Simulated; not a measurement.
# FeF5AlRb2Na, PBE: a self-consistent calculation at fixed positions

Program: an electronic-structure code (development build), plane waves with its own PAW datasets. The cell is a crystal's, with a point defect. It was generated, and needn't be a real material.

## Input

Lengths are in Å, energies in eV and positions fractional. Keys for the starting density, mixing and convergence are left out.

```yaml
crystal:
  lattice:
    - [-0.071352, 4.225902, 4.123252]
    - [4.074246, -0.045, 4.096901]
    - [4.088593, 4.213898, -0.059347]
  atoms:
    - { symbol: Fe, position: [0.976512, 0.011079, 0.008722] }
    - { symbol: F, position: [0.797266, 0.202794, 0.223408] }
    - { symbol: Al, position: [0.227058, 0.783534, 0.250805] }
    - { symbol: F, position: [0.229985, 0.786537, 0.753731] }
    - { symbol: F, position: [0.784879, 0.218574, 0.749994] }
    - { symbol: F, position: [0.222043, 0.228627, 0.791629] }
    - { symbol: F, position: [0.753893, 0.769208, 0.264585] }
    - { symbol: Rb, position: [0.284956, 0.247126, 0.224558] }
    - { symbol: Rb, position: [0.758963, 0.716117, 0.757334] }
    - { symbol: Na, position: [0.478156, 0.498765, 0.507923] }
kpoints:
  mp_grid: { grid: [4, 4, 4], shift: [0.5, 0.0, 0.0] }
magnetization:
  spin_polarized: false
scf:
  occupations: { method: fermi_dirac }
  lower_state_search: "off"
hamiltonian:
  pseudopotentials: { kind: paw }
  xc: pbe
basis:
  ecutwfc: 420
```

## Result

- Free energy: -17081.5084 eV per cell, -1708.1508 eV per atom (its zero depends on the PAW datasets)
- Energy extrapolated to zero smearing: -17081.3934 eV per cell
- Valence electrons: 81
- k-points at the start of the run: 32
- Spin: not polarised

Electrons near each atom are the smooth valence density's integral over a sphere (radii in Å: Fe 1.40, F 0.96, Al 1.40, Rb 1.40, Na 1.40). The spheres may overlap, only waves up to 11 Å⁻¹ are summed, and the values aren't ionic charges.

| Atom | Electrons |
|---|---|
| Fe 1 | 17.32 |
| F 2 | 6.82 |
| Al 3 | 2.41 |
| F 4 | 6.71 |
| F 5 | 6.73 |
| F 6 | 6.73 |
| F 7 | 6.71 |
| Rb 8 | 7.54 |
| Rb 9 | 7.53 |
| Na 10 | 8.71 |

Long-wave Fourier components of the smooth valence density, as its integral over the cell times exp(-iG·r), in electrons:

| h k l | d, Å | Re | Im |
|---|---|---|---|
| 1 0 0 | 4.853 | 10.5 | 5.62 |
| 0 0 1 | 4.834 | 9.60 | 4.48 |
| 0 1 0 | 4.810 | 11.3 | -5.69 |
| 1 1 1 | 4.742 | 10.7 | 4.39 |
| 1 0 1 | 4.242 | 26.5 | 2.49 |
| 1 1 0 | 4.139 | 17.0 | 0.48 |
| 0 1 1 | 4.116 | 17.3 | -6.21 |
| 1 -1 0 | 2.975 | 21.3 | 5.09 |
| 0 1 -1 | 2.974 | 20.3 | -2.55 |
| 2 1 1 | 2.950 | 20.0 | 3.21 |
| 1 0 -1 | 2.950 | 10.8 | -0.23 |
| 1 1 2 | 2.934 | 19.8 | -3.23 |
| 1 2 1 | 2.889 | 11.1 | 2.57 |
| 1 -1 1 | 2.555 | 7.40 | -3.90 |

This state isn't known to be the ground state.
